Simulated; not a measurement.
# Ru4Te8, PBE: a self-consistent calculation at fixed positions

Program: an electronic-structure code (development build), plane waves with its own PAW datasets. The cell matches entry 5910106 of the Crystallography Open Database, at 1.034 times its volume per atom.

## Input

Lengths are in Å, energies in eV and positions fractional. Keys for the starting density, mixing and convergence are left out.

```yaml
crystal:
  lattice:
    - [6.432271, 0.0, 0.0]
    - [0.0, 6.432271, 0.0]
    - [0.0, 0.0, 6.432271]
  atoms:
    - { symbol: Ru, position: [0.0, 0.0, 0.0] }
    - { symbol: Ru, position: [0.5, 0.0, 0.5] }
    - { symbol: Ru, position: [0.5, 0.5, 0.0] }
    - { symbol: Ru, position: [0.0, 0.5, 0.5] }
    - { symbol: Te, position: [0.384, 0.384, 0.384] }
    - { symbol: Te, position: [0.116, 0.616, 0.884] }
    - { symbol: Te, position: [0.884, 0.116, 0.616] }
    - { symbol: Te, position: [0.616, 0.884, 0.116] }
    - { symbol: Te, position: [0.616, 0.616, 0.616] }
    - { symbol: Te, position: [0.884, 0.384, 0.116] }
    - { symbol: Te, position: [0.116, 0.884, 0.384] }
    - { symbol: Te, position: [0.384, 0.116, 0.884] }
kpoints:
  mp_grid: { grid: [3, 3, 3], shift: [0.5, 0.5, 0.5] }
magnetization:
  spin_polarized: false
scf:
  occupations: { method: fermi_dirac }
  lower_state_search: "off"
hamiltonian:
  pseudopotentials: { kind: paw }
  xc: pbe
basis:
  ecutwfc: 420
```

## Result

- Free energy: -79356.8557 eV per cell, -6613.0713 eV per atom (its zero depends on the PAW datasets)
- Energy extrapolated to zero smearing: -79356.8543 eV per cell
- Valence electrons: 192
- k-points at the start of the run: 4
- Spin: not polarised

Electrons near each atom are the smooth valence density's integral over a sphere (radii in Å: Ru 1.40, Te 1.40). The spheres may overlap, only waves up to 11 Å⁻¹ are summed, and the values aren't ionic charges.

| Atom | Electrons |
|---|---|
| Ru 1 | 15.24 |
| Ru 2 | 15.24 |
| Ru 3 | 15.24 |
| Ru 4 | 15.24 |
| Te 5 | 14.25 |
| Te 6 | 14.25 |
| Te 7 | 14.25 |
| Te 8 | 14.25 |
| Te 9 | 14.25 |
| Te 10 | 14.25 |
| Te 11 | 14.25 |
| Te 12 | 14.25 |

Long-wave Fourier components of the smooth valence density, as its integral over the cell times exp(-iG·r), in electrons:

| h k l | d, Å | Re | Im |
|---|---|---|---|
| 1 1 1 | 3.714 | 9.33 | 0.00 |
| 1 1 -1 | 3.714 | 9.33 | 0.00 |
| 1 -1 1 | 3.714 | 9.33 | 0.00 |
| 1 -1 -1 | 3.714 | 9.33 | 0.00 |
| 0 0 2 | 3.216 | 50.2 | 0.00 |
| 0 2 0 | 3.216 | 50.2 | 0.00 |
| 2 0 0 | 3.216 | 50.2 | 0.00 |
| 0 2 1 | 2.877 | 47.6 | 0.00 |
| 0 2 -1 | 2.877 | -47.6 | 0.00 |
| 1 0 2 | 2.877 | 47.6 | 0.00 |
| 1 0 -2 | 2.877 | -47.6 | 0.00 |
| 2 1 0 | 2.877 | 47.6 | 0.00 |
| 2 -1 0 | 2.877 | -47.6 | 0.00 |
| 1 1 2 | 2.626 | -32.6 | 0.00 |

This state isn't known to be the ground state.
